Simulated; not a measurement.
# In6Si6O21, r2SCAN: a self-consistent calculation at fixed positions

Program: an electronic-structure code (development build), plane waves with its own PAW datasets. The cell is a slab in vacuum. It was generated, and needn't be a real material.

## Input

Lengths are in Å, energies in eV and positions fractional. Keys for the starting density, mixing and convergence are left out.

```yaml
crystal:
  lattice:
    - [4.821159, 0.0, 0.0]
    - [0.766766, -5.501374, 0.0]
    - [0.0, 0.0, 32.39259257]
  atoms:
    - { symbol: In, position: [0.127589, 0.532606, 0.34885923] }
    - { symbol: In, position: [0.339705, 0.264487, 0.51195141] }
    - { symbol: In, position: [0.555776, 0.987489, 0.67516672] }
    - { symbol: In, position: [0.208453, 0.049995, 0.41192793] }
    - { symbol: In, position: [0.427236, 0.772638, 0.57369329] }
    - { symbol: In, position: [0.643819, 0.498945, 0.73759433] }
    - { symbol: Si, position: [0.691201, 0.088581, 0.33384474] }
    - { symbol: Si, position: [0.907935, 0.818271, 0.49793819] }
    - { symbol: Si, position: [0.13161, 0.546275, 0.66059476] }
    - { symbol: Si, position: [0.423991, 0.768964, 0.26240567] }
    - { symbol: Si, position: [0.633624, 0.497846, 0.42516845] }
    - { symbol: Si, position: [0.858399, 0.222354, 0.58858079] }
    - { symbol: O, position: [0.555309, 0.928703, 0.2983661] }
    - { symbol: O, position: [0.775911, 0.653249, 0.46215709] }
    - { symbol: O, position: [0.993495, 0.375313, 0.62501376] }
    - { symbol: O, position: [0.427261, 0.209919, 0.36270159] }
    - { symbol: O, position: [0.642317, 0.931882, 0.5258361] }
    - { symbol: O, position: [0.857251, 0.664007, 0.68873202] }
    - { symbol: O, position: [0.908263, 0.375352, 0.39711432] }
    - { symbol: O, position: [0.12583, 0.098104, 0.56115543] }
    - { symbol: O, position: [0.343492, 0.820571, 0.7242199] }
    - { symbol: O, position: [0.918097, 0.899625, 0.36211822] }
    - { symbol: O, position: [0.141331, 0.626754, 0.52503261] }
    - { symbol: O, position: [0.365786, 0.354192, 0.68916377] }
    - { symbol: O, position: [0.266854, 0.55626, 0.28697344] }
    - { symbol: O, position: [0.476141, 0.281149, 0.44913745] }
    - { symbol: O, position: [0.702465, 0.012283, 0.61236277] }
    - { symbol: O, position: [0.406121, 0.677065, 0.39802785] }
    - { symbol: O, position: [0.625558, 0.40907, 0.56176497] }
    - { symbol: O, position: [0.841747, 0.136435, 0.72409907] }
    - { symbol: O, position: [0.857859, 0.30254, 0.31150887] }
    - { symbol: O, position: [0.077517, 0.024191, 0.47533757] }
    - { symbol: O, position: [0.291558, 0.748827, 0.63752699] }
kpoints:
  mp_grid: { grid: [4, 3, 1], shift: [0.5, 0.5, 0.0] }
magnetization:
  spin_polarized: false
scf:
  occupations: { method: fermi_dirac }
  lower_state_search: "off"
hamiltonian:
  pseudopotentials: { kind: paw }
  xc: r2scan
efield:
  axis: 3
  dipole_correction: true
basis:
  ecutwfc: 500
```

## Result

- Free energy: -49459.2582 eV per cell, -1498.7654 eV per atom (its zero depends on the PAW datasets)
- Energy extrapolated to zero smearing: -49459.0527 eV per cell
- Valence electrons: 228
- k-points at the start of the run: 6
- Spin: not polarised

Electrons near each atom are the smooth valence density's integral over a sphere (radii in Å: In 1.40, Si 1.40, O 0.95). The spheres may overlap, only waves up to 11 Å⁻¹ are summed, and the values aren't ionic charges.

| Atom | Electrons |
|---|---|
| In 1 | 11.42 |
| In 2 | 11.38 |
| In 3 | 11.39 |
| In 4 | 11.35 |
| In 5 | 11.39 |
| In 6 | 11.34 |
| Si 7 | 6.56 |
| Si 8 | 6.67 |
| Si 9 | 6.40 |
| Si 10 | 4.46 |
| Si 11 | 6.47 |
| Si 12 | 6.77 |
| O 13 | 5.94 |
| O 14 | 5.95 |
| O 15 | 5.95 |
| O 16 | 5.87 |
| O 17 | 5.89 |
| O 18 | 5.83 |
| O 19 | 5.85 |
| O 20 | 5.88 |
| O 21 | 5.46 |
| O 22 | 5.79 |
| O 23 | 5.81 |
| O 24 | 5.78 |
| O 25 | 5.70 |
| O 26 | 5.81 |
| O 27 | 5.82 |
| O 28 | 5.84 |
| O 29 | 5.82 |
| O 30 | 5.41 |
| O 31 | 5.68 |
| O 32 | 5.83 |
| O 33 | 5.84 |

Long-wave Fourier components of the smooth valence density, as its integral over the cell times exp(-iG·r), in electrons:

| h k l | d, Å | Re | Im |
|---|---|---|---|
| 0 0 1 | 32.393 | -147 | 14.5 |
| 0 0 2 | 16.196 | 4.83 | -1.06 |
| 0 0 3 | 10.797 | 46.2 | -15.9 |
| 0 0 4 | 8.098 | -4.00 | 2.24 |
| 0 0 5 | 6.479 | -24.8 | 25.0 |
| 0 1 0 | 5.501 | 0.41 | -0.18 |
| 0 1 1 | 5.424 | -12.5 | 6.72 |
| 0 1 -1 | 5.424 | -0.43 | 1.15 |
| 0 0 6 | 5.399 | 2.03 | -27.4 |
| 0 1 2 | 5.209 | 23.0 | -15.9 |
| 0 1 -2 | 5.209 | 1.85 | -0.36 |
| 0 1 3 | 4.902 | -14.0 | 11.1 |
| 0 1 -3 | 4.902 | 3.67 | -1.60 |
| 1 0 0 | 4.775 | -19.5 | -11.2 |

This state isn't known to be the ground state.
